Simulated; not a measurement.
# Eu4Co6, r2SCAN: a self-consistent calculation at fixed positions

Program: an electronic-structure code (development build), plane waves with its own PAW datasets. The cell is a known structure type with other elements put in, at an estimated volume. It was generated, and needn't be a real material.

## Input

Lengths are in Å, energies in eV and positions fractional. Keys for the starting density, mixing and convergence are left out.

```yaml
crystal:
  lattice:
    - [4.83081317, 0.0, 0.0]
    - [2.41540609, -5.15134094, 0.0]
    - [0.0, 0.0, -7.76533568]
  atoms:
    - { symbol: Eu, position: [0.154, 0.692, 0.593] }
    - { symbol: Eu, position: [0.346, 0.308, 0.093] }
    - { symbol: Eu, position: [0.846, 0.308, 0.407] }
    - { symbol: Eu, position: [0.654, 0.692, 0.907] }
    - { symbol: Co, position: [0.662, 0.176, 0.75] }
    - { symbol: Co, position: [0.838, 0.824, 0.25] }
    - { symbol: Co, position: [0.338, 0.824, 0.25] }
    - { symbol: Co, position: [0.162, 0.176, 0.75] }
    - { symbol: Co, position: [0.0, 0.0, 0.0] }
    - { symbol: Co, position: [0.5, 0.0, 0.5] }
kpoints:
  mp_grid: { grid: [4, 4, 3], shift: [0.0, 0.0, 0.0] }
magnetization:
  spin_polarized: true
scf:
  occupations: { method: fermi_dirac }
hamiltonian:
  pseudopotentials: { kind: paw }
  xc: r2scan
basis:
  ecutwfc: 500
```

## Result

- Free energy: -65909.6462 eV per cell, -6590.9646 eV per atom (its zero depends on the PAW datasets)
- Energy extrapolated to zero smearing: -65909.4259 eV per cell
- Valence electrons: 170
- k-points at the start of the run: 26 (the crystal's symmetry wasn't imposed)
- Spin: collinear
- Total spin moment of the cell: about -20.7 μB

Electrons near each atom are the smooth valence density's integral over a sphere (radii in Å: Eu 1.40, Co 1.39). The spheres may overlap, only waves up to 11 Å⁻¹ are summed, and the values aren't ionic charges. The spin moments are the program's own, from other spheres that don't overlap.

| Atom | Electrons | Spin moment, μB |
|---|---|---|
| Eu 1 | 14.90 | -6.89 |
| Eu 2 | 14.90 | -6.89 |
| Eu 3 | 14.90 | -6.89 |
| Eu 4 | 14.90 | -6.89 |
| Co 5 | 16.67 | 1.71 |
| Co 6 | 16.67 | 1.71 |
| Co 7 | 16.67 | 1.71 |
| Co 8 | 16.67 | 1.71 |
| Co 9 | 16.58 | 1.78 |
| Co 10 | 16.58 | 1.78 |

Long-wave Fourier components of the smooth valence density, as its integral over the cell times exp(-iG·r), in electrons:

| h k l | d, Å | Re | Im |
|---|---|---|---|
| 0 1 0 | 5.151 | 38.5 | 0.00 |
| 0 1 1 | 4.293 | 26.4 | 0.00 |
| 0 1 -1 | 4.293 | -26.4 | 0.00 |
| 0 0 2 | 3.883 | -9.78 | 0.00 |
| 1 0 1 | 3.811 | 5.91 | 0.00 |
| 1 0 -1 | 3.811 | 5.91 | 0.00 |
| 1 1 1 | 3.811 | 5.91 | 0.00 |
| 1 1 -1 | 3.811 | 5.91 | 0.00 |
| 0 1 2 | 3.101 | -2.92 | 0.00 |
| 0 1 -2 | 3.101 | -2.92 | 0.00 |
| 1 0 2 | 2.904 | -28.6 | 0.00 |
| 1 0 -2 | 2.904 | 28.6 | 0.00 |
| 1 1 2 | 2.904 | 28.6 | 0.00 |
| 1 1 -2 | 2.904 | -28.6 | 0.00 |

This state isn't known to be the ground state.
